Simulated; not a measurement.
# Ga3Mg3La3, a composed functional: a self-consistent calculation at fixed positions

Program: an electronic-structure code (development build), plane waves with its own PAW datasets. The cell matches entry 7222781 of the Crystallography Open Database, at 1.007 times its volume per atom.

## Input

Lengths are in Å, energies in eV and positions fractional. Keys for the starting density, mixing and convergence are left out.

```yaml
crystal:
  lattice:
    - [7.61939953, 0.0, 0.0]
    - [-3.80969976, 6.59859845, 0.0]
    - [0.0, 0.0, 4.60651937]
  atoms:
    - { symbol: Ga, position: [0.3333, 0.6667, 0.5] }
    - { symbol: Ga, position: [0.6667, 0.3333, 0.5] }
    - { symbol: Ga, position: [0.0, 0.0, 0.0] }
    - { symbol: Mg, position: [0.2415, 0.0, 0.5] }
    - { symbol: Mg, position: [0.7585, 0.7585, 0.5] }
    - { symbol: Mg, position: [0.0, 0.2415, 0.5] }
    - { symbol: La, position: [0.57829, 0.0, 0.0] }
    - { symbol: La, position: [0.42171, 0.42171, 0.0] }
    - { symbol: La, position: [0.0, 0.57829, 0.0] }
kpoints:
  mp_grid: { grid: [3, 3, 4], shift: [0.0, 0.0, 0.0] }
magnetization:
  spin_polarized: false
scf:
  occupations: { method: fermi_dirac, width: 0.0136 }
  lower_state_search: "off"
hamiltonian:
  pseudopotentials: { kind: paw }
  xc: { exchange: { rpw86: 0.15, slater: 0.85 }, correlation: lda }
basis:
  ecutwfc: 420
```

## Result

- Free energy: -35274.5597 eV per cell, -3919.3955 eV per atom (its zero depends on the PAW datasets)
- Energy extrapolated to zero smearing: -35274.5565 eV per cell
- Valence electrons: 102
- k-points at the start of the run: 12
- Spin: not polarised

Electrons near each atom are the smooth valence density's integral over a sphere (radii in Å: Ga 1.40, Mg 1.40, La 1.40). The spheres may overlap, only waves up to 11 Å⁻¹ are summed, and the values aren't ionic charges.

| Atom | Electrons |
|---|---|
| Ga 1 | 12.06 |
| Ga 2 | 12.06 |
| Ga 3 | 12.03 |
| Mg 4 | 8.94 |
| Mg 5 | 8.94 |
| Mg 6 | 8.94 |
| La 7 | 8.22 |
| La 8 | 8.22 |
| La 9 | 8.22 |

Long-wave Fourier components of the smooth valence density, as its integral over the cell times exp(-iG·r), in electrons:

| h k l | d, Å | Re | Im |
|---|---|---|---|
| 0 1 0 | 6.599 | 3.41 | 0.00 |
| 1 0 0 | 6.599 | 3.41 | 0.00 |
| 1 -1 0 | 6.599 | 3.39 | 0.00 |
| 0 0 1 | 4.606 | -15.6 | 0.00 |
| 1 1 0 | 3.810 | 17.2 | -4.82 |
| 1 -2 0 | 3.810 | 17.2 | -4.82 |
| 2 -1 0 | 3.810 | 17.2 | 4.82 |
| 0 1 1 | 3.777 | 7.60 | 0.00 |
| 0 1 -1 | 3.777 | 7.60 | 0.00 |
| 1 0 1 | 3.777 | 7.60 | 0.00 |
| 1 0 -1 | 3.777 | 7.60 | 0.00 |
| 1 -1 1 | 3.777 | 7.61 | 0.00 |
| 1 -1 -1 | 3.777 | 7.61 | 0.00 |
| 0 2 0 | 3.299 | 2.33 | 0.00 |

This state isn't known to be the ground state.
